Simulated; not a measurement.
# Sr2Cu3Cl2O4, PBE +U: a self-consistent calculation at fixed positions

Program: an electronic-structure code (development build), plane waves with its own PAW datasets. The cell matches entry 2002173 of the Crystallography Open Database, at 1.026 times its volume per atom.

## Input

Lengths are in Å, energies in eV and positions fractional. Keys for the starting density, mixing and convergence are left out.

```yaml
crystal:
  lattice:
    - [0.0, 5.509683, 0.0]
    - [5.509683, 0.0, 0.0]
    - [2.754842, 2.754842, -6.35046]
  atoms:
    - { symbol: Sr, position: [0.362, 0.362, 0.276] }
    - { symbol: Sr, position: [0.638, 0.638, 0.724] }
    - { symbol: Cu, position: [0.5, 0.0, 0.0] }
    - { symbol: Cu, position: [0.0, 0.5, 0.0] }
    - { symbol: Cu, position: [0.0, 0.0, 0.0] }
    - { symbol: Cl, position: [0.75, 0.25, 0.5] }
    - { symbol: Cl, position: [0.25, 0.75, 0.5] }
    - { symbol: O, position: [0.25, 0.25, 0.0] }
    - { symbol: O, position: [0.25, 0.75, 0.0] }
    - { symbol: O, position: [0.75, 0.75, 0.0] }
    - { symbol: O, position: [0.75, 0.25, 0.0] }
kpoints:
  mp_grid: { grid: [4, 4, 3], shift: [0.0, 0.0, 0.0] }
magnetization:
  spin_polarized: false
scf:
  occupations: { method: cold, width: 0.2418 }
  lower_state_search: "off"
hamiltonian:
  pseudopotentials: { kind: paw }
  xc: pbe
  hubbard:
    projectors: all-electron-ortho-atomic
    sites:
      - { species: Cu, l: d, u_eff: 4.15 }
      - { species: O, l: p, u_eff: 6.07 }
basis:
  ecutwfc: 420
```

## Result

- Free energy: -31388.7591 eV per cell, -2853.5236 eV per atom (its zero depends on the PAW datasets)
- Energy extrapolated to zero smearing: -31388.7429 eV per cell
- Valence electrons: 115
- k-points at the start of the run: 17
- Spin: not polarised

Electrons near each atom are the smooth valence density's integral over a sphere (radii in Å: Sr 1.40, Cu 1.40, Cl 1.28, O 0.95). The spheres may overlap, only waves up to 11 Å⁻¹ are summed, and the values aren't ionic charges.

| Atom | Electrons |
|---|---|
| Sr 1 | 8.03 |
| Sr 2 | 8.03 |
| Cu 3 | 19.08 |
| Cu 4 | 19.08 |
| Cu 5 | 19.05 |
| Cl 6 | 6.23 |
| Cl 7 | 6.23 |
| O 8 | 5.74 |
| O 9 | 5.74 |
| O 10 | 5.74 |
| O 11 | 5.74 |

Eigenvalues of the Hubbard occupation matrices (for one spin):

- Cu 3 3d: 0.75 0.98 1.00 1.00 1.00
- Cu 4 3d: 0.75 0.98 1.00 1.00 1.00
- Cu 5 3d: 0.71 0.98 1.00 1.00 1.00
- O 8 2p: 0.81 0.87 0.96
- O 9 2p: 0.81 0.87 0.96
- O 10 2p: 0.81 0.87 0.96
- O 11 2p: 0.81 0.87 0.96

Long-wave Fourier components of the smooth valence density, as its integral over the cell times exp(-iG·r), in electrons:

| h k l | d, Å | Re | Im |
|---|---|---|---|
| 0 0 1 | 6.351 | 61.2 | 0.00 |
| 0 1 0 | 5.055 | 7.65 | 0.00 |
| 0 1 1 | 5.055 | 7.65 | 0.00 |
| 1 0 0 | 5.055 | 7.65 | 0.00 |
| 1 0 1 | 5.055 | 7.65 | 0.00 |
| 1 1 1 | 3.896 | -13.5 | 0.00 |
| 1 -1 0 | 3.896 | -13.5 | 0.00 |
| 1 0 2 | 3.357 | 24.1 | 0.00 |
| 0 1 2 | 3.357 | 24.1 | 0.00 |
| 0 1 -1 | 3.357 | 24.1 | 0.00 |
| 1 0 -1 | 3.357 | 24.1 | 0.00 |
| 1 1 2 | 3.321 | -8.61 | 0.00 |
| 1 1 0 | 3.321 | -8.61 | 0.00 |
| 1 -1 1 | 3.321 | -8.61 | 0.00 |

This state isn't known to be the ground state.
